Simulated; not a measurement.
# PdCo, PBE: a self-consistent calculation at fixed positions

Program: an electronic-structure code (development build), plane waves with its own PAW datasets. The cell is a known structure type with other elements put in, then strained and with its atoms displaced. It was generated, and needn't be a real material.

## Input

Lengths are in Å, energies in eV and positions fractional. Keys for the starting density, mixing and convergence are left out.

```yaml
crystal:
  lattice:
    - [2.70117, 0.001279, 0.000143]
    - [0.001279, 2.724244, -0.031416]
    - [0.000195, -0.043009, 3.734968]
  atoms:
    - { symbol: Pd, position: [0.477867, 0.512225, 0.535783] }
    - { symbol: Co, position: [0.957445, 0.984258, 0.99381] }
kpoints:
  mp_grid: { grid: [7, 7, 5], shift: [0.0, 0.0, 0.5] }
magnetization:
  spin_polarized: false
scf:
  occupations: { method: fermi_dirac }
  lower_state_search: "off"
hamiltonian:
  pseudopotentials: { kind: paw }
  xc: pbe
basis:
  ecutwfc: 420
```

## Result

- Free energy: -12098.3606 eV per cell, -6049.1803 eV per atom (its zero depends on the PAW datasets)
- Energy extrapolated to zero smearing: -12098.2696 eV per cell
- Valence electrons: 35
- k-points at the start of the run: 123
- Spin: not polarised

Electrons near each atom are the smooth valence density's integral over a sphere (radii in Å: Pd 1.40, Co 1.39). The spheres may overlap, only waves up to 11 Å⁻¹ are summed, and the values aren't ionic charges.

| Atom | Electrons |
|---|---|
| Pd 1 | 17.44 |
| Co 2 | 16.60 |

Long-wave Fourier components of the smooth valence density, as its integral over the cell times exp(-iG·r), in electrons:

| h k l | d, Å | Re | Im |
|---|---|---|---|
| 0 0 1 | 3.734 | 0.73 | 3.54 |
| 0 1 0 | 2.724 | 1.20 | 2.00 |
| 1 0 0 | 2.701 | 0.93 | 1.67 |
| 0 1 -1 | 2.225 | 18.8 | 1.88 |
| 1 0 1 | 2.189 | 18.1 | 2.38 |
| 1 0 -1 | 2.188 | 17.8 | 5.29 |
| 0 1 1 | 2.177 | 18.0 | -1.06 |
| 1 1 0 | 1.919 | 15.5 | 3.73 |
| 1 -1 0 | 1.917 | 15.8 | 3.02 |
| 0 0 2 | 1.867 | 14.9 | -2.17 |
| 1 1 -1 | 1.718 | 2.40 | 1.06 |
| 1 -1 1 | 1.717 | 2.43 | 1.75 |
| 1 1 1 | 1.696 | 2.04 | 4.12 |
| 1 -1 -1 | 1.694 | 3.09 | -1.30 |

This state isn't known to be the ground state.
